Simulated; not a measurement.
# ZnAl2Se4, r2SCAN: a self-consistent calculation at fixed positions

Program: an electronic-structure code (development build), plane waves with its own PAW datasets. The cell is strained, with displaced atoms. It was generated, and needn't be a real material.

## Input

Lengths are in Å, energies in eV and positions fractional. Keys for the starting density, mixing and convergence are left out.

```yaml
crystal:
  lattice:
    - [-0.025701, 5.297856, 0.138713]
    - [5.541531, -0.025701, -0.011745]
    - [2.769546, 2.498701, -5.283502]
  atoms:
    - { symbol: Zn, position: [0.998437, 0.999792, 0.003912] }
    - { symbol: Al, position: [0.753818, 0.246046, 0.505288] }
    - { symbol: Se, position: [0.388659, 0.397292, 0.749174] }
    - { symbol: Se, position: [0.615999, 0.139935, 0.253571] }
    - { symbol: Se, position: [0.884346, 0.865991, 0.732434] }
    - { symbol: Se, position: [0.133038, 0.63269, 0.249575] }
    - { symbol: Al, position: [0.49704, 0.505456, 0.006616] }
kpoints:
  mp_grid: { grid: [4, 4, 4], shift: [0.5, 0.5, 0.0] }
magnetization:
  spin_polarized: false
scf:
  occupations: { method: fermi_dirac }
  lower_state_search: "off"
hamiltonian:
  pseudopotentials: { kind: paw }
  xc: r2scan
basis:
  ecutwfc: 500
```

## Result

- Free energy: -26325.2820 eV per cell, -3760.7546 eV per atom (its zero depends on the PAW datasets)
- Energy extrapolated to zero smearing: -26325.2820 eV per cell
- Valence electrons: 82
- k-points at the start of the run: 32
- Spin: not polarised

Electrons near each atom are the smooth valence density's integral over a sphere (radii in Å: Zn 1.40, Al 1.40, Se 1.40). The spheres may overlap, only waves up to 11 Å⁻¹ are summed, and the values aren't ionic charges.

| Atom | Electrons |
|---|---|
| Zn 1 | 11.43 |
| Al 2 | 2.41 |
| Se 3 | 15.30 |
| Se 4 | 15.36 |
| Se 5 | 15.31 |
| Se 6 | 15.32 |
| Al 7 | 2.60 |

Long-wave Fourier components of the smooth valence density, as the integral over the cell of the density times exp(-iG·r), in electrons:

| h k l | d, Å | Re | Im |
|---|---|---|---|
| 0 0 1 | 5.341 | 8.55 | -0.34 |
| 0 1 1 | 4.927 | 5.21 | -0.90 |
| 0 1 0 | 4.911 | 6.44 | 0.17 |
| 1 0 0 | 4.843 | 7.43 | 0.74 |
| 1 0 1 | 4.647 | 6.52 | -1.93 |
| 1 -1 0 | 3.845 | 9.34 | -2.43 |
| 1 1 1 | 3.810 | 9.57 | -0.69 |
| 1 -1 -1 | 3.182 | 9.80 | -44.8 |
| 1 1 0 | 3.154 | 13.9 | 45.0 |
| 1 -1 1 | 3.063 | 7.47 | 44.1 |
| 1 1 2 | 3.052 | 7.55 | -44.1 |
| 1 0 -1 | 3.028 | 8.38 | -1.62 |
| 0 1 2 | 3.001 | 12.1 | -2.87 |
| 0 1 -1 | 2.990 | 8.85 | 0.96 |

This state isn't known to be the ground state.
